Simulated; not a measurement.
# RbGeF6, BLYP with spin-orbit coupling: a self-consistent calculation at fixed positions

Program: an electronic-structure code (development build), plane waves with its own PAW datasets. The cell is a known structure type with other elements put in, at an estimated volume. It was generated, and needn't be a real material.

## Input

Lengths are in Å, energies in eV and positions fractional. Keys for the starting density, mixing and convergence are left out.

```yaml
crystal:
  lattice:
    - [3.772384, 2.177989, 2.628518]
    - [-3.772384, 2.177989, 2.628518]
    - [0.0, -4.355978, 2.628518]
  atoms:
    - { symbol: Rb, position: [0.5, 0.5, 0.5] }
    - { symbol: Ge, position: [0.0, 0.0, 0.0] }
    - { symbol: F, position: [0.1993, 0.2839, 0.9179] }
    - { symbol: F, position: [0.9179, 0.1993, 0.2839] }
    - { symbol: F, position: [0.2839, 0.9179, 0.1993] }
    - { symbol: F, position: [0.8007, 0.7161, 0.0821] }
    - { symbol: F, position: [0.0821, 0.8007, 0.7161] }
    - { symbol: F, position: [0.7161, 0.0821, 0.8007] }
kpoints:
  mp_grid: { grid: [4, 4, 4], shift: [0.0, 0.0, 0.0] }
magnetization:
  noncollinear: true
  spin_orbit: true
scf:
  occupations: { method: fermi_dirac }
hamiltonian:
  pseudopotentials: { kind: paw_fr }
  xc: blyp
basis:
  ecutwfc: 420
```

## Result

- Free energy: -12451.6046 eV per cell, -1556.4506 eV per atom (its zero depends on the PAW datasets)
- Energy extrapolated to zero smearing: -12451.4741 eV per cell
- Valence electrons: 65
- k-points at the start of the run: 14
- Spin: spinor wavefunctions, with every site's spin moment under 0.01 μB

Electrons near each atom are the smooth valence density's integral over a sphere (radii in Å: Rb 1.40, Ge 1.40, F 0.96). The spheres may overlap, only waves up to 11 Å⁻¹ are summed, and the values aren't ionic charges.

| Atom | Electrons |
|---|---|
| Rb 1 | 7.40 |
| Ge 2 | 15.46 |
| F 3 | 6.68 |
| F 4 | 6.68 |
| F 5 | 6.68 |
| F 6 | 6.68 |
| F 7 | 6.68 |
| F 8 | 6.68 |

Long-wave Fourier components of the smooth valence density, as its integral over the cell times exp(-iG·r), in electrons:

| h k l | d, Å | Re | Im |
|---|---|---|---|
| 0 0 1 | 5.031 | 17.6 | 0.00 |
| 0 1 0 | 5.031 | 17.6 | 0.00 |
| 1 0 0 | 5.031 | 17.6 | 0.00 |
| 0 1 -1 | 3.772 | 15.7 | 0.00 |
| 1 -1 0 | 3.772 | 15.7 | 0.00 |
| 1 0 -1 | 3.772 | 15.7 | 0.00 |
| 0 1 1 | 3.376 | 15.2 | 0.00 |
| 1 0 1 | 3.376 | 15.2 | 0.00 |
| 1 1 0 | 3.376 | 15.2 | 0.00 |
| 1 1 -1 | 3.018 | 11.6 | 0.00 |
| 1 -1 1 | 3.018 | 11.6 | 0.00 |
| 1 -1 -1 | 3.018 | 11.6 | 0.00 |
| 1 1 1 | 2.628 | -19.2 | 0.00 |
| 0 0 2 | 2.516 | 0.03 | 0.00 |

A later search on this cell and these settings reached a state 2.0 meV per atom lower, so the state above isn't the ground state.
